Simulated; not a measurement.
# W2Ga2Si2, PBE: a self-consistent calculation at fixed positions

Program: an electronic-structure code (development build), plane waves with its own PAW datasets. The cell is a known structure type with other elements put in, at an estimated volume. It was generated, and needn't be a real material.

## Input

Lengths are in Å, energies in eV and positions fractional. Keys for the starting density, mixing and convergence are left out.

```yaml
crystal:
  lattice:
    - [3.230908, 0.0, 0.0]
    - [0.0, 3.230908, 0.0]
    - [0.0, 0.0, 8.146557]
  atoms:
    - { symbol: W, position: [0.75, 0.75, 0.73063], spin: 1, spin_axis: [-0.18267, -0.93474, -0.30477] }
    - { symbol: W, position: [0.25, 0.25, 0.26937], spin: 1, spin_axis: [0.95414, -0.29853, -0.02248] }
    - { symbol: Ga, position: [0.25, 0.25, 0.9146] }
    - { symbol: Ga, position: [0.75, 0.75, 0.0854] }
    - { symbol: Si, position: [0.75, 0.75, 0.4152] }
    - { symbol: Si, position: [0.25, 0.25, 0.5848] }
kpoints:
  mp_grid: { grid: [6, 6, 3], shift: [0.5, 0.5, 0.0] }
magnetization:
  noncollinear: true
  spin_orbit: false
scf:
  occupations: { method: fermi_dirac }
hamiltonian:
  pseudopotentials: { kind: paw }
  xc: pbe
basis:
  ecutwfc: 420
```

## Result

- Free energy: -29607.7799 eV per cell, -4934.6300 eV per atom (its zero depends on the PAW datasets)
- Energy extrapolated to zero smearing: -29607.7226 eV per cell
- Valence electrons: 62
- k-points at the start of the run: 12
- Spin: spinor wavefunctions, with every site's spin moment under 0.01 μB

Electrons near each atom are the smooth valence density's integral over a sphere (radii in Å: W 1.40, Ga 1.40, Si 1.40). The spheres may overlap, only waves up to 11 Å⁻¹ are summed, and the values aren't ionic charges.

| Atom | Electrons |
|---|---|
| W 1 | 12.67 |
| W 2 | 12.67 |
| Ga 3 | 12.43 |
| Ga 4 | 12.43 |
| Si 5 | 3.93 |
| Si 6 | 3.93 |

Long-wave Fourier components of the smooth valence density, as its integral over the cell times exp(-iG·r), in electrons:

| h k l | d, Å | Re | Im |
|---|---|---|---|
| 0 0 1 | 8.147 | 12.1 | 0.00 |
| 0 0 2 | 4.073 | -6.88 | 0.00 |
| 0 1 1 | 3.003 | -4.21 | 0.00 |
| 0 1 -1 | 3.003 | 4.21 | 0.00 |
| 1 0 1 | 3.003 | -4.21 | 0.00 |
| 1 0 -1 | 3.003 | 4.21 | 0.00 |
| 0 0 3 | 2.716 | 4.12 | 0.00 |
| 0 1 2 | 2.531 | 16.3 | 0.00 |
| 0 1 -2 | 2.531 | -16.3 | 0.00 |
| 1 0 2 | 2.531 | 16.3 | 0.00 |
| 1 0 -2 | 2.531 | -16.3 | 0.00 |
| 1 1 0 | 2.285 | -25.8 | 0.00 |
| 1 -1 0 | 2.285 | 25.8 | 0.00 |
| 1 1 1 | 2.200 | -11.3 | 0.00 |

This state isn't known to be the ground state.
